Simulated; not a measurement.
# Nb2Cs2Br6, PBE: a self-consistent calculation at fixed positions

Program: an electronic-structure code (development build), plane waves with its own PAW datasets. The cell is a known structure type with other elements put in, at an estimated volume. It was generated, and needn't be a real material.

## Input

Lengths are in Å, energies in eV and positions fractional. Keys for the starting density, mixing and convergence are left out.

```yaml
crystal:
  lattice:
    - [3.867304, 6.698365, 0.0]
    - [-3.867304, 6.698365, 0.0]
    - [0.0, 0.0, 6.457427]
  atoms:
    - { symbol: Nb, position: [0.0, 0.0, 0.0] }
    - { symbol: Nb, position: [0.0, 0.0, 0.5] }
    - { symbol: Cs, position: [0.3333, 0.3334, 0.75] }
    - { symbol: Cs, position: [0.6666, 0.6667, 0.25] }
    - { symbol: Br, position: [0.16, 0.16, 0.25] }
    - { symbol: Br, position: [0.84, 0.32, 0.75] }
    - { symbol: Br, position: [0.68, 0.16, 0.25] }
    - { symbol: Br, position: [0.84, 0.84, 0.75] }
    - { symbol: Br, position: [0.16, 0.68, 0.25] }
    - { symbol: Br, position: [0.32, 0.84, 0.75] }
kpoints:
  mp_grid: { grid: [3, 3, 3], shift: [0.0, 0.0, 0.5] }
magnetization:
  spin_polarized: false
scf:
  occupations: { method: gaussian, width: 0.0172 }
  lower_state_search: "off"
hamiltonian:
  pseudopotentials: { kind: paw }
  xc: pbe
basis:
  ecutwfc: 420
```

## Result

- Free energy: -37154.5977 eV per cell, -3715.4598 eV per atom (its zero depends on the PAW datasets)
- Energy extrapolated to zero smearing: -37154.5951 eV per cell
- Valence electrons: 86
- k-points at the start of the run: 8
- Spin: not polarised

Electrons near each atom are the smooth valence density's integral over a sphere (radii in Å: Nb 1.40, Cs 1.40, Br 1.40). The spheres may overlap, only waves up to 11 Å⁻¹ are summed, and the values aren't ionic charges.

| Atom | Electrons |
|---|---|
| Nb 1 | 11.27 |
| Nb 2 | 11.27 |
| Cs 3 | 6.67 |
| Cs 4 | 6.67 |
| Br 5 | 6.15 |
| Br 6 | 6.15 |
| Br 7 | 6.15 |
| Br 8 | 6.15 |
| Br 9 | 6.15 |
| Br 10 | 6.15 |

Long-wave Fourier components of the smooth valence density, as its integral over the cell times exp(-iG·r), in electrons:

| h k l | d, Å | Re | Im |
|---|---|---|---|
| 0 1 0 | 6.698 | 23.0 | 0.00 |
| 1 0 0 | 6.698 | 23.0 | 0.00 |
| 1 1 0 | 6.698 | 23.1 | 0.00 |
| 0 1 1 | 4.649 | 1.73 | 0.00 |
| 0 1 -1 | 4.649 | -1.73 | 0.00 |
| 1 0 1 | 4.649 | 1.73 | 0.00 |
| 1 0 -1 | 4.649 | -1.73 | 0.00 |
| 1 1 1 | 4.649 | -1.73 | 0.00 |
| 1 1 -1 | 4.649 | 1.73 | 0.00 |
| 1 -1 0 | 3.867 | 17.8 | 0.01 |
| 1 2 0 | 3.867 | 17.8 | 0.00 |
| 2 1 0 | 3.867 | 17.8 | 0.00 |
| 0 2 0 | 3.349 | 1.38 | 0.00 |
| 2 0 0 | 3.349 | 1.38 | 0.00 |

This state isn't known to be the ground state.
